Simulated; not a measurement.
# Ni2Pr2Au2, PBE +U: a self-consistent calculation at fixed positions

Program: an electronic-structure code (development build), plane waves with its own PAW datasets. The cell is a known structure type with other elements put in, at an estimated volume. It was generated, and needn't be a real material.

## Input

Lengths are in Å, energies in eV and positions fractional. Keys for the starting density, mixing and convergence are left out.

```yaml
crystal:
  lattice:
    - [2.18202315, 3.77937423, 0.0]
    - [-2.18202315, 3.77937423, 0.0]
    - [0.0, 0.0, 6.94086245]
  atoms:
    - { symbol: Ni, position: [0.6667, 0.6666, 0.47249], spin: 2.0 }
    - { symbol: Ni, position: [0.3334, 0.3333, 0.97249], spin: 2.0 }
    - { symbol: Pr, position: [0.0, 0.0, 0.2498], spin: 2.0 }
    - { symbol: Pr, position: [0.0, 0.0, 0.7498], spin: 2.0 }
    - { symbol: Au, position: [0.6667, 0.6666, 0.07], spin: 0.0 }
    - { symbol: Au, position: [0.3334, 0.3333, 0.57], spin: 0.0 }
kpoints:
  mp_grid: { grid: [5, 5, 3], shift: [0.0, 0.0, 0.5] }
magnetization:
  spin_polarized: true
scf:
  occupations: { method: cold, width: 0.0371 }
hamiltonian:
  pseudopotentials: { kind: paw }
  xc: pbe
  hubbard:
    projectors: all-electron-ortho-atomic
    sites: [{ species: Ni, l: d, u: 2.88, j: 0.46 }]
basis:
  ecutwfc: 420
```

## Result

- Free energy: -51846.8398 eV per cell, -8641.1400 eV per atom (its zero depends on the PAW datasets)
- Energy extrapolated to zero smearing: -51846.8398 eV per cell
- Valence electrons: 100
- k-points at the start of the run: 38 (the crystal's symmetry wasn't imposed)
- Spin: collinear
- Total spin moment of the cell: about 4.8 μB

Electrons near each atom are the smooth valence density's integral over a sphere (radii in Å: Ni 1.38, Pr 1.40, Au 1.40). The spheres may overlap, only waves up to 11 Å⁻¹ are summed, and the values aren't ionic charges. The spin moments are the program's own, from other spheres that don't overlap.

| Atom | Electrons | Spin moment, μB |
|---|---|---|
| Ni 1 | 17.74 | -0.09 |
| Ni 2 | 17.74 | -0.09 |
| Pr 3 | 10.59 | 2.07 |
| Pr 4 | 10.59 | 2.07 |
| Au 5 | 18.07 | 0.01 |
| Au 6 | 18.07 | 0.01 |

Long-wave Fourier components of the smooth valence density, as its integral over the cell times exp(-iG·r), in electrons:

| h k l | d, Å | Re | Im |
|---|---|---|---|
| 0 1 0 | 3.779 | -14.1 | -0.01 |
| 1 0 0 | 3.779 | -14.1 | 0.01 |
| 1 1 0 | 3.779 | -14.1 | 0.00 |
| 0 0 2 | 3.470 | 30.6 | -10.4 |
| 0 1 1 | 3.319 | 13.7 | -4.52 |
| 0 1 -1 | 3.319 | -13.7 | -4.53 |
| 1 0 1 | 3.319 | 13.7 | -4.53 |
| 1 0 -1 | 3.319 | -13.7 | -4.52 |
| 1 1 1 | 3.319 | -13.7 | 4.53 |
| 1 1 -1 | 3.319 | 13.7 | 4.53 |
| 0 1 2 | 2.556 | -26.8 | 3.36 |
| 0 1 -2 | 2.556 | -26.8 | -3.37 |
| 1 0 2 | 2.556 | -26.8 | 3.37 |
| 1 0 -2 | 2.556 | -26.8 | -3.36 |

This state isn't known to be the ground state. An open f shell has many self-consistent states, and a run often ends in a higher one.
